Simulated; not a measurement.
# Ca10Si6, LDA: a self-consistent calculation at fixed positions

Program: an electronic-structure code (development build), plane waves with its own PAW datasets. The cell matches entry 1525743 of the Crystallography Open Database, at 1.038 times its volume per atom.

## Input

Lengths are in Å, energies in eV and positions fractional. Keys for the starting density, mixing and convergence are left out.

```yaml
crystal:
  lattice:
    - [-3.87194855, 3.87194855, 7.50903415]
    - [3.87194855, -3.87194855, 7.50903415]
    - [3.87194855, 3.87194855, -7.50903415]
  atoms:
    - { symbol: Ca, position: [0.81964, 0.31964, 0.85956] }
    - { symbol: Ca, position: [0.31964, 0.46008, 0.5] }
    - { symbol: Ca, position: [0.46008, 0.96008, 0.14044] }
    - { symbol: Ca, position: [0.96008, 0.81964, 0.5] }
    - { symbol: Ca, position: [0.68036, 0.53992, 0.5] }
    - { symbol: Ca, position: [0.18036, 0.68036, 0.14044] }
    - { symbol: Ca, position: [0.03992, 0.18036, 0.5] }
    - { symbol: Ca, position: [0.53992, 0.03992, 0.85956] }
    - { symbol: Si, position: [0.88693, 0.38693, 0.27386] }
    - { symbol: Si, position: [0.38693, 0.11307, 0.5] }
    - { symbol: Si, position: [0.11307, 0.61307, 0.72614] }
    - { symbol: Si, position: [0.61307, 0.88693, 0.5] }
    - { symbol: Si, position: [0.25, 0.25, 0.0] }
    - { symbol: Si, position: [0.75, 0.75, 0.0] }
    - { symbol: Ca, position: [0.0, 0.0, 0.0] }
    - { symbol: Ca, position: [0.5, 0.5, 0.0] }
kpoints:
  mp_grid: { grid: [3, 3, 4], shift: [0.5, 0.5, 0.0] }
magnetization:
  spin_polarized: false
scf:
  occupations: { method: fermi_dirac, width: 0.0191 }
  lower_state_search: "off"
hamiltonian:
  pseudopotentials: { kind: paw }
  xc: lda
basis:
  ecutwfc: 420
```

## Result

- Free energy: -21386.1599 eV per cell, -1336.6350 eV per atom (its zero depends on the PAW datasets)
- Energy extrapolated to zero smearing: -21386.1550 eV per cell
- Valence electrons: 124
- k-points at the start of the run: 14
- Spin: not polarised

Electrons near each atom are the smooth valence density's integral over a sphere (radii in Å: Ca 1.40, Si 1.40). The spheres may overlap, only waves up to 11 Å⁻¹ are summed, and the values aren't ionic charges.

| Atom | Electrons |
|---|---|
| Ca 1 | 8.42 |
| Ca 2 | 8.42 |
| Ca 3 | 8.42 |
| Ca 4 | 8.42 |
| Ca 5 | 8.42 |
| Ca 6 | 8.42 |
| Ca 7 | 8.42 |
| Ca 8 | 8.42 |
| Si 9 | 3.24 |
| Si 10 | 3.24 |
| Si 11 | 3.24 |
| Si 12 | 3.24 |
| Si 13 | 2.99 |
| Si 14 | 2.99 |
| Ca 15 | 8.47 |
| Ca 16 | 8.47 |

Long-wave Fourier components of the smooth valence density, as its integral over the cell times exp(-iG·r), in electrons:

| h k l | d, Å | Re | Im |
|---|---|---|---|
| 1 1 -1 | 7.509 | 11.5 | 0.00 |
| 0 0 1 | 5.476 | 3.78 | 0.00 |
| 1 -1 0 | 5.476 | 3.78 | 0.00 |
| 0 2 -1 | 4.424 | 6.18 | 0.00 |
| 1 1 0 | 4.424 | 6.18 | 0.00 |
| 1 1 -2 | 4.424 | 6.18 | 0.00 |
| 2 0 -1 | 4.424 | 6.18 | 0.00 |
| 1 -1 -1 | 3.872 | -15.9 | 0.00 |
| 1 -1 1 | 3.872 | -15.9 | 0.00 |
| 2 2 -2 | 3.755 | -25.1 | 0.00 |
| 0 2 0 | 3.441 | 16.1 | 0.00 |
| 0 2 -2 | 3.441 | 16.1 | 0.00 |
| 2 0 0 | 3.441 | 16.1 | 0.00 |
| 2 0 -2 | 3.441 | 16.1 | 0.00 |

This state isn't known to be the ground state.
